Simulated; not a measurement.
# O3CoLa, PBEsol +U with spin-orbit coupling: a self-consistent calculation at fixed positions

Program: an electronic-structure code (development build), plane waves with its own PAW datasets. The cell is a known structure type with other elements put in, at an estimated volume. It was generated, and needn't be a real material.

## Input

Lengths are in Å, energies in eV and positions fractional. Keys for the starting density, mixing and convergence are left out.

```yaml
crystal:
  lattice:
    - [3.911459, 0.0, 0.0]
    - [0.0, 3.911459, 0.0]
    - [0.0, 0.0, 3.911459]
  atoms:
    - { symbol: O, position: [0.5, 0.5, 0.0] }
    - { symbol: O, position: [0.0, 0.5, 0.5] }
    - { symbol: O, position: [0.5, 0.0, 0.5] }
    - { symbol: Co, position: [0.5, 0.5, 0.5], spin: 3, spin_axis: [-0.02235, 0.96447, -0.26324] }
    - { symbol: La, position: [0.0, 0.0, 0.0] }
kpoints:
  mp_grid: { grid: [5, 5, 5], shift: [0.0, 0.0, 0.0] }
magnetization:
  noncollinear: true
  spin_orbit: true
scf:
  occupations: { method: fermi_dirac }
hamiltonian:
  pseudopotentials: { kind: paw_fr }
  xc: pbesol
  hubbard:
    projectors: all-electron-ortho-atomic
    sites: [{ species: Co, l: d, u_eff: 4.75 }]
basis:
  ecutwfc: 420
```

## Result

- Free energy: -12943.4315 eV per cell, -2588.6863 eV per atom (its zero depends on the PAW datasets)
- Energy extrapolated to zero smearing: -12943.4141 eV per cell
- Valence electrons: 46
- k-points at the start of the run: 63
- Spin: spinor wavefunctions
- Total spin moment of the cell: about (0.0, 1.4, -1.4) μB

Electrons near each atom are the smooth valence density's integral over a sphere (radii in Å: O 0.95, Co 1.39, La 1.40). The spheres may overlap, only waves up to 11 Å⁻¹ are summed, and the values aren't ionic charges. The spin moments are the program's own, under a smooth weight round each atom that overlaps its neighbours', so an atom can show some of a neighbour's spin and they needn't add up to the total.

| Atom | Electrons | Spin moment (x, y, z), μB |
|---|---|---|
| O 1 | 5.64 | 0.00, 0.07, -0.07 |
| O 2 | 5.64 | 0.00, 0.07, -0.07 |
| O 3 | 5.64 | 0.00, 0.07, -0.07 |
| Co 4 | 17.41 | -0.01, 1.48, -1.43 |
| La 5 | 8.05 | 0.00, 0.01, -0.01 |

Eigenvalues of the Hubbard occupation matrices (spin and orbital together):

- Co 4 3d: 0.09 0.21 0.21 0.84 0.84 0.99 0.99 0.99 0.99 1.00

Long-wave Fourier components of the smooth valence density, as its integral over the cell times exp(-iG·r), in electrons:

| h k l | d, Å | Re | Im |
|---|---|---|---|
| 0 0 1 | 3.912 | -13.2 | 0.00 |
| 0 1 0 | 3.912 | -13.2 | 0.00 |
| 1 0 0 | 3.912 | -13.2 | 0.00 |
| 0 1 1 | 2.766 | 11.1 | 0.00 |
| 0 1 -1 | 2.766 | 11.0 | 0.00 |
| 1 0 1 | 2.766 | 11.1 | 0.00 |
| 1 0 -1 | 2.766 | 11.0 | 0.00 |
| 1 1 0 | 2.766 | 11.1 | 0.00 |
| 1 -1 0 | 2.766 | 11.0 | 0.00 |
| 1 1 1 | 2.258 | 2.13 | 0.00 |
| 1 1 -1 | 2.258 | 2.19 | 0.00 |
| 1 -1 1 | 2.258 | 2.19 | 0.00 |
| 1 -1 -1 | 2.258 | 2.19 | 0.00 |
| 0 0 2 | 1.956 | 19.3 | 0.00 |

This state isn't known to be the ground state.
